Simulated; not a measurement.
# Rh2MnSn, r2SCAN: a self-consistent calculation at fixed positions

Program: an electronic-structure code (development build), plane waves with its own PAW datasets. The cell matches entry 1522970 of the Crystallography Open Database, at 1.042 times its volume per atom.

## Input

Lengths are in Å, energies in eV and positions fractional. Keys for the starting density, mixing and convergence are left out.

```yaml
crystal:
  lattice:
    - [0.0, 3.16882, 3.16882]
    - [3.16882, 0.0, 3.16882]
    - [3.16882, 3.16882, 0.0]
  atoms:
    - { symbol: Rh, position: [0.25, 0.25, 0.25] }
    - { symbol: Rh, position: [0.75, 0.75, 0.75] }
    - { symbol: Mn, position: [0.0, 0.0, 0.0] }
    - { symbol: Sn, position: [0.5, 0.5, 0.5] }
kpoints:
  mp_grid: { grid: [5, 5, 5], shift: [0.0, 0.0, 0.0] }
magnetization:
  spin_polarized: false
scf:
  occupations: { method: gaussian, width: 0.0234 }
  lower_state_search: "off"
hamiltonian:
  pseudopotentials: { kind: paw }
  xc: r2scan
basis:
  ecutwfc: 500
```

## Result

- Free energy: -22772.0623 eV per cell, -5693.0156 eV per atom (its zero depends on the PAW datasets)
- Energy extrapolated to zero smearing: -22772.0605 eV per cell
- Valence electrons: 63
- k-points at the start of the run: 10
- Spin: not polarised

Electrons near each atom are the smooth valence density's integral over a sphere (radii in Å: Rh 1.40, Mn 1.40, Sn 1.40). The spheres may overlap, only waves up to 11 Å⁻¹ are summed, and the values aren't ionic charges.

| Atom | Electrons |
|---|---|
| Rh 1 | 16.28 |
| Rh 2 | 16.28 |
| Mn 3 | 14.33 |
| Sn 4 | 12.41 |

Long-wave Fourier components of the smooth valence density, as its integral over the cell times exp(-iG·r), in electrons:

| h k l | d, Å | Re | Im |
|---|---|---|---|
| 0 0 1 | 3.659 | 2.11 | 0.00 |
| 0 1 0 | 3.659 | 2.11 | 0.00 |
| 1 0 0 | 3.659 | 2.11 | 0.00 |
| 1 1 1 | 3.659 | 2.11 | 0.00 |
| 0 1 1 | 3.169 | -3.17 | 0.00 |
| 1 0 1 | 3.169 | -3.17 | 0.00 |
| 1 1 0 | 3.169 | -3.17 | 0.00 |
| 0 1 -1 | 2.241 | 30.0 | 0.00 |
| 1 0 -1 | 2.241 | 30.0 | 0.00 |
| 1 1 2 | 2.241 | 30.0 | 0.00 |
| 1 2 1 | 2.241 | 30.0 | 0.00 |
| 1 -1 0 | 2.241 | 30.0 | 0.00 |
| 2 1 1 | 2.241 | 30.0 | 0.00 |
| 0 1 2 | 1.911 | 2.24 | 0.00 |

This state isn't known to be the ground state.
